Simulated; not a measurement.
# S8Zn2In4, r2SCAN: a self-consistent calculation at fixed positions

Program: an electronic-structure code (development build), plane waves with its own PAW datasets. The cell matches entry 1539764 of the Crystallography Open Database, at 1.029 times its volume per atom.

## Input

Lengths are in Å, energies in eV and positions fractional. Keys for the starting density, mixing and convergence are left out.

```yaml
crystal:
  lattice:
    - [3.907428, 0.0, 0.0]
    - [-1.953714, 3.383934, 0.0]
    - [-1.953714, 1.127975, 24.955714]
  atoms:
    - { symbol: S, position: [0.0804, 0.9196, 0.2412] }
    - { symbol: S, position: [0.7097, 0.2903, 0.129] }
    - { symbol: Zn, position: [0.5093, 0.4907, 0.528] }
    - { symbol: S, position: [0.9137, 0.0863, 0.741] }
    - { symbol: S, position: [0.5429, 0.4571, 0.6288] }
    - { symbol: S, position: [0.6259, 0.3741, 0.8778] }
    - { symbol: In, position: [0.1128, 0.8872, 0.3384] }
    - { symbol: In, position: [0.2271, 0.7729, 0.6813] }
    - { symbol: S, position: [0.1653, 0.8347, 0.4959] }
    - { symbol: In, position: [0.9472, 0.0528, 0.8415] }
    - { symbol: In, position: [0.3943, 0.6057, 0.183] }
    - { symbol: S, position: [0.4579, 0.5421, 0.3738] }
    - { symbol: S, position: [0.0, 0.0, 0.0] }
    - { symbol: Zn, position: [0.6773, 0.3227, 0.0318] }
kpoints:
  mp_grid: { grid: [5, 5, 1], shift: [0.5, 0.5, 0.5] }
magnetization:
  spin_polarized: false
scf:
  occupations: { method: fermi_dirac, width: 0.0599 }
  lower_state_search: "off"
hamiltonian:
  pseudopotentials: { kind: paw }
  xc: r2scan
basis:
  ecutwfc: 500
```

## Result

- Free energy: -36355.3410 eV per cell, -2596.8101 eV per atom (its zero depends on the PAW datasets)
- Energy extrapolated to zero smearing: -36355.3401 eV per cell
- Valence electrons: 124
- k-points at the start of the run: 9
- Spin: not polarised

Electrons near each atom are the smooth valence density's integral over a sphere (radii in Å: S 1.32, Zn 1.40, In 1.40). The spheres may overlap, only waves up to 11 Å⁻¹ are summed, and the values aren't ionic charges.

| Atom | Electrons |
|---|---|
| S 1 | 5.40 |
| S 2 | 5.34 |
| Zn 3 | 11.19 |
| S 4 | 5.35 |
| S 5 | 5.34 |
| S 6 | 5.42 |
| In 7 | 11.61 |
| In 8 | 11.33 |
| S 9 | 5.32 |
| In 10 | 11.55 |
| In 11 | 11.34 |
| S 12 | 5.43 |
| S 13 | 5.32 |
| Zn 14 | 11.24 |

Long-wave Fourier components of the smooth valence density, as its integral over the cell times exp(-iG·r), in electrons:

| h k l | d, Å | Re | Im |
|---|---|---|---|
| 0 0 1 | 24.956 | 0.13 | -0.73 |
| 0 0 2 | 12.478 | -5.43 | -5.86 |
| 0 0 3 | 8.319 | 0.08 | 0.22 |
| 0 0 4 | 6.239 | -0.98 | -5.85 |
| 0 0 5 | 4.991 | -2.00 | -1.65 |
| 0 0 6 | 4.159 | 43.5 | -34.2 |
| 0 0 7 | 3.565 | -1.62 | -2.17 |
| 0 1 0 | 3.381 | -2.91 | 4.73 |
| 1 0 0 | 3.381 | -2.91 | -4.73 |
| 1 -1 -1 | 3.381 | -2.92 | 4.71 |
| 0 1 1 | 3.370 | 12.7 | -12.9 |
| 1 0 -1 | 3.370 | 12.7 | 12.9 |
| 1 -1 0 | 3.370 | 12.7 | -12.9 |
| 0 1 -1 | 3.330 | 0.01 | -25.3 |

This state isn't known to be the ground state.
